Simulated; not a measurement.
# Si4Rh4, HSE06: a self-consistent calculation at fixed positions

Program: an electronic-structure code (development build), plane waves with its own PAW datasets. The cell is a crystal's, with a point defect. It was generated, and needn't be a real material.

## Input

Lengths are in Å, energies in eV and positions fractional. Keys for the starting density, mixing and convergence are left out.

```yaml
crystal:
  lattice:
    - [4.728064, 0.121772, 0.034015]
    - [0.121241, 4.505548, 0.003433]
    - [2.271671, 0.061298, 5.147231]
  atoms:
    - { symbol: Si, position: [0.260348, 0.828165, 0.152997] }
    - { symbol: Rh, position: [0.293972, 0.349458, 0.38028] }
    - { symbol: Rh, position: [0.747167, 0.024689, 0.947738] }
    - { symbol: Rh, position: [0.69698, 0.651663, 0.571659] }
    - { symbol: Si, position: [0.20106, 0.827978, 0.625141] }
    - { symbol: Rh, position: [0.382413, 0.384482, 0.882538] }
    - { symbol: Si, position: [0.769857, 0.152099, 0.43473] }
    - { symbol: Si, position: [0.651546, 0.588971, 0.126074] }
kpoints:
  mp_grid: { grid: [3, 2, 2], shift: [0, 0, 0] }
magnetization:
  spin_polarized: false
scf:
  occupations: { method: fermi_dirac, width: 0.0199 }
hamiltonian:
  pseudopotentials: { kind: paw }
  xc: hse06
basis:
  ecutwfc: 420
```

## Result

The hybrid ran on the mesh above. Its free energy and density were then corrected to a 4×4×4 mesh, by adding the change that a PBE run showed between the two meshes.

- Free energy: -28163.8267 eV per cell, -3520.4783 eV per atom (its zero depends on the PAW datasets)
- Valence electrons: 84
- k-points at the start of the run: 8
- Spin: not polarised

Electrons near each atom are the smooth valence density's integral over a sphere (radii in Å: Si 1.40, Rh 1.40). The spheres may overlap, only waves up to 11 Å⁻¹ are summed, and the values aren't ionic charges.

| Atom | Electrons |
|---|---|
| Si 1 | 3.98 |
| Rh 2 | 16.88 |
| Rh 3 | 16.84 |
| Rh 4 | 17.04 |
| Si 5 | 3.72 |
| Rh 6 | 16.92 |
| Si 7 | 3.69 |
| Si 8 | 4.71 |

Long-wave Fourier components of the smooth valence density, as its integral over the cell times exp(-iG·r), in electrons:

| h k l | d, Å | Re | Im |
|---|---|---|---|
| 0 0 1 | 5.131 | -0.05 | 7.61 |
| 0 1 0 | 4.501 | -11.2 | -7.77 |
| 1 0 0 | 4.308 | -18.8 | 3.86 |
| 1 0 1 | 4.273 | -13.4 | -1.28 |
| 0 1 1 | 3.385 | 9.36 | -7.65 |
| 0 1 -1 | 3.382 | 18.6 | -7.76 |
| 1 1 0 | 3.189 | -7.42 | 20.5 |
| 1 1 1 | 3.176 | 9.99 | 21.8 |
| 1 -1 0 | 3.041 | 28.2 | 10.8 |
| 1 -1 1 | 3.027 | -8.52 | 13.7 |
| 1 0 -1 | 2.785 | 7.39 | 6.76 |
| 1 0 2 | 2.756 | 13.1 | 6.10 |
| 0 0 2 | 2.565 | 14.8 | 15.6 |
| 1 1 -1 | 2.401 | 10.9 | 13.0 |

This state isn't known to be the ground state.
